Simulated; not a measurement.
# O4ErClBi2, PBE +U: a self-consistent calculation at fixed positions

Program: an electronic-structure code (development build), plane waves with its own PAW datasets. The cell is a known structure type with other elements put in, at an estimated volume. It was generated, and needn't be a real material.

## Input

Lengths are in Å, energies in eV and positions fractional. Keys for the starting density, mixing and convergence are left out.

```yaml
crystal:
  lattice:
    - [3.81292612, 0.0, 0.0]
    - [0.0, 3.81292612, 0.0]
    - [0.0, 0.0, 8.77898872]
  atoms:
    - { symbol: O, position: [0.5, 0.0, 0.839] }
    - { symbol: O, position: [0.0, 0.5, 0.839] }
    - { symbol: O, position: [0.5, 0.0, 0.161] }
    - { symbol: O, position: [0.0, 0.5, 0.161] }
    - { symbol: Er, position: [0.0, 0.0, 0.0] }
    - { symbol: Cl, position: [0.0, 0.0, 0.5] }
    - { symbol: Bi, position: [0.5, 0.5, 0.7166] }
    - { symbol: Bi, position: [0.5, 0.5, 0.2834] }
kpoints:
  mp_grid: { grid: [5, 5, 2], shift: [0.5, 0.5, 0.0] }
magnetization:
  spin_polarized: true
scf:
  occupations: { method: fermi_dirac }
hamiltonian:
  pseudopotentials: { kind: paw }
  xc: pbe
  hubbard:
    projectors: all-electron-ortho-atomic
    sites: [{ species: Er, l: f, u_eff: 4.67 }]
total_charge: 2
basis:
  ecutwfc: 420
```

## Result

- Free energy: -40254.0307 eV per cell, -5031.7538 eV per atom (its zero depends on the PAW datasets)
- Energy extrapolated to zero smearing: -40253.9505 eV per cell
- Valence electrons: 81
- k-points at the start of the run: 26 (the crystal's symmetry wasn't imposed)
- Spin: collinear
- Total spin moment of the cell: about 2.8 μB

Electrons near each atom are the smooth valence density's integral over a sphere (radii in Å: O 0.95, Er 1.40, Cl 1.28, Bi 1.40). The spheres may overlap, only waves up to 11 Å⁻¹ are summed, and the values aren't ionic charges. The spin moments are the program's own, from other spheres that don't overlap.

| Atom | Electrons | Spin moment, μB |
|---|---|---|
| O 1 | 5.61 | -0.02 |
| O 2 | 5.61 | -0.05 |
| O 3 | 5.61 | -0.02 |
| O 4 | 5.61 | -0.05 |
| Er 5 | 19.74 | 2.97 |
| Cl 6 | 5.99 | -0.01 |
| Bi 7 | 12.60 | 0.00 |
| Bi 8 | 12.60 | 0.00 |

Eigenvalues of the Hubbard occupation matrices (spin up; spin down):

- Er 5 4f: 0.99 1.00 1.00 1.00 1.00 1.00 1.00; 0.01 0.01 0.02 0.99 1.00 1.00 1.00

Long-wave Fourier components of the smooth valence density, as its integral over the cell times exp(-iG·r), in electrons:

| h k l | d, Å | Re | Im |
|---|---|---|---|
| 0 0 1 | 8.779 | 20.8 | 0.00 |
| 0 0 2 | 4.389 | -6.07 | 0.00 |
| 0 1 0 | 3.813 | 1.88 | 0.00 |
| 1 0 0 | 3.813 | 1.89 | 0.00 |
| 0 1 1 | 3.497 | 15.4 | 0.00 |
| 0 1 -1 | 3.497 | 15.4 | 0.00 |
| 1 0 1 | 3.497 | 15.4 | 0.00 |
| 1 0 -1 | 3.497 | 15.4 | 0.00 |
| 0 0 3 | 2.926 | 2.27 | 0.00 |
| 0 1 2 | 2.879 | 30.9 | 0.00 |
| 0 1 -2 | 2.879 | 30.9 | 0.00 |
| 1 0 2 | 2.879 | 30.9 | 0.00 |
| 1 0 -2 | 2.879 | 30.9 | 0.00 |
| 1 1 0 | 2.696 | 13.6 | 0.00 |

This state isn't known to be the ground state. An open f shell has many self-consistent states, and a run often ends in a higher one.
